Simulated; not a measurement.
# Si4Ir4Ca2, PBE: a self-consistent calculation at fixed positions

Program: an electronic-structure code (development build), plane waves with its own PAW datasets. The cell is a known structure type with other elements put in, then strained and with its atoms displaced. It was generated, and needn't be a real material.

## Input

Lengths are in Å, energies in eV and positions fractional. Keys for the starting density, mixing and convergence are left out.

```yaml
crystal:
  lattice:
    - [-0.025262, 5.272586, 3.267303]
    - [-0.007096, -5.132443, 3.04656]
    - [5.58723, -0.080597, -3.186463]
  atoms:
    - { symbol: Si, position: [0.319993, 0.701565, 0.992248] }
    - { symbol: Si, position: [0.639881, 0.288429, 0.970706] }
    - { symbol: Si, position: [0.437431, 0.572015, 0.520823] }
    - { symbol: Si, position: [0.045045, 0.893336, 0.497317] }
    - { symbol: Ir, position: [0.386601, 0.389108, 0.77] }
    - { symbol: Ir, position: [0.639787, 0.586593, 0.236495] }
    - { symbol: Ir, position: [0.375658, 0.893474, 0.735249] }
    - { symbol: Ir, position: [0.147615, 0.668256, 0.26178] }
    - { symbol: Ca, position: [0.008002, 0.970344, 0.999429] }
    - { symbol: Ca, position: [0.705304, 0.232616, 0.461864] }
kpoints:
  mp_grid: { grid: [4, 4, 3], shift: [0.0, 0.5, 0.0] }
magnetization:
  spin_polarized: false
scf:
  occupations: { method: fermi_dirac }
  lower_state_search: "off"
hamiltonian:
  pseudopotentials: { kind: paw }
  xc: pbe
basis:
  ecutwfc: 420
```

## Result

- Free energy: -53921.5769 eV per cell, -5392.1577 eV per atom (its zero depends on the PAW datasets)
- Energy extrapolated to zero smearing: -53921.4921 eV per cell
- Valence electrons: 104
- k-points at the start of the run: 24
- Spin: not polarised

Electrons near each atom are the smooth valence density's integral over a sphere (radii in Å: Si 1.40, Ir 1.40, Ca 1.40). The spheres may overlap, only waves up to 11 Å⁻¹ are summed, and the values aren't ionic charges.

| Atom | Electrons |
|---|---|
| Si 1 | 4.09 |
| Si 2 | 5.35 |
| Si 3 | 4.10 |
| Si 4 | 4.78 |
| Ir 5 | 16.59 |
| Ir 6 | 16.55 |
| Ir 7 | 16.86 |
| Ir 8 | 16.38 |
| Ca 9 | 8.42 |
| Ca 10 | 8.44 |

Long-wave Fourier components of the smooth valence density, as its integral over the cell times exp(-iG·r), in electrons:

| h k l | d, Å | Re | Im |
|---|---|---|---|
| 0 0 1 | 5.571 | 0.84 | -1.06 |
| 1 -1 0 | 5.199 | -0.93 | -11.6 |
| 1 0 -1 | 4.954 | -14.7 | 15.1 |
| 1 0 0 | 4.911 | -17.9 | -14.2 |
| 0 1 -1 | 4.794 | -14.9 | -14.0 |
| 0 1 0 | 4.768 | -11.5 | 15.1 |
| 1 -1 -1 | 3.807 | 17.3 | -2.67 |
| 1 -1 1 | 3.795 | 7.84 | 1.46 |
| 1 1 -1 | 3.155 | 0.88 | 5.47 |
| 1 0 -2 | 3.093 | 18.4 | 16.9 |
| 1 0 1 | 3.063 | 19.3 | -18.4 |
| 0 1 -2 | 3.050 | 13.3 | -14.4 |
| 0 1 1 | 3.030 | 15.4 | 17.2 |
| 2 -1 -1 | 2.988 | -10.5 | -4.26 |

This state isn't known to be the ground state.
